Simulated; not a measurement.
# Co4Sc2Sn2, PBE: a self-consistent calculation at fixed positions

Program: an electronic-structure code (development build), plane waves with its own PAW datasets. The cell is disordered. It was generated, and needn't be a real material.

## Input

Lengths are in Å, energies in eV and positions fractional. Keys for the starting density, mixing and convergence are left out.

```yaml
crystal:
  lattice:
    - [4.541602, 0.014034, 0.231224]
    - [0.630821, 5.608472, 0.244049]
    - [0.137579, -0.421684, 5.188674]
  atoms:
    - { symbol: Co, position: [0.924085, 0.180659, 0.752527] }
    - { symbol: Co, position: [0.715468, 0.978722, 0.441298] }
    - { symbol: Co, position: [0.426553, 0.129054, 0.849631] }
    - { symbol: Co, position: [0.070395, 0.926998, 0.082924] }
    - { symbol: Sc, position: [0.580457, 0.655266, 0.127937] }
    - { symbol: Sc, position: [0.256525, 0.284567, 0.341937] }
    - { symbol: Sn, position: [0.257879, 0.812539, 0.578074] }
    - { symbol: Sn, position: [0.123592, 0.518938, 0.904691] }
kpoints:
  mp_grid: { grid: [4, 3, 4], shift: [0.0, 0.0, 0.0] }
magnetization:
  spin_polarized: false
scf:
  occupations: { method: fermi_dirac }
  lower_state_search: "off"
hamiltonian:
  pseudopotentials: { kind: paw }
  xc: pbe
basis:
  ecutwfc: 420
```

## Result

- Free energy: -36821.3580 eV per cell, -4602.6697 eV per atom (its zero depends on the PAW datasets)
- Energy extrapolated to zero smearing: -36821.1837 eV per cell
- Valence electrons: 118
- k-points at the start of the run: 26
- Spin: not polarised

Electrons near each atom are the smooth valence density's integral over a sphere (radii in Å: Co 1.39, Sc 1.40, Sn 1.40). The spheres may overlap, only waves up to 11 Å⁻¹ are summed, and the values aren't ionic charges.

| Atom | Electrons |
|---|---|
| Co 1 | 17.07 |
| Co 2 | 16.91 |
| Co 3 | 16.99 |
| Co 4 | 16.97 |
| Sc 5 | 9.84 |
| Sc 6 | 9.74 |
| Sn 7 | 12.75 |
| Sn 8 | 12.92 |

Long-wave Fourier components of the smooth valence density, as the integral over the cell of the density times exp(-iG·r), in electrons:

| h k l | d, Å | Re | Im |
|---|---|---|---|
| 0 1 0 | 5.605 | 32.3 | -5.51 |
| 0 0 1 | 5.187 | 8.88 | 12.5 |
| 1 0 0 | 4.501 | 9.51 | -14.2 |
| 0 1 -1 | 3.893 | -28.1 | -4.24 |
| 1 1 0 | 3.735 | 3.12 | 7.41 |
| 0 1 1 | 3.727 | 8.56 | 1.90 |
| 1 0 1 | 3.546 | 13.2 | -6.33 |
| 1 -1 0 | 3.321 | 0.16 | 10.2 |
| 1 0 -1 | 3.271 | 3.09 | -16.8 |
| 1 1 1 | 3.088 | 4.70 | -4.33 |
| 1 1 -1 | 2.977 | -2.23 | -6.21 |
| 1 -1 1 | 2.913 | 5.75 | -42.0 |
| 0 2 0 | 2.803 | 4.93 | -8.04 |
| 1 -1 -1 | 2.693 | 8.60 | 3.07 |

This state isn't known to be the ground state. Spin polarisation was switched off, and a magnetic state may lie much lower.
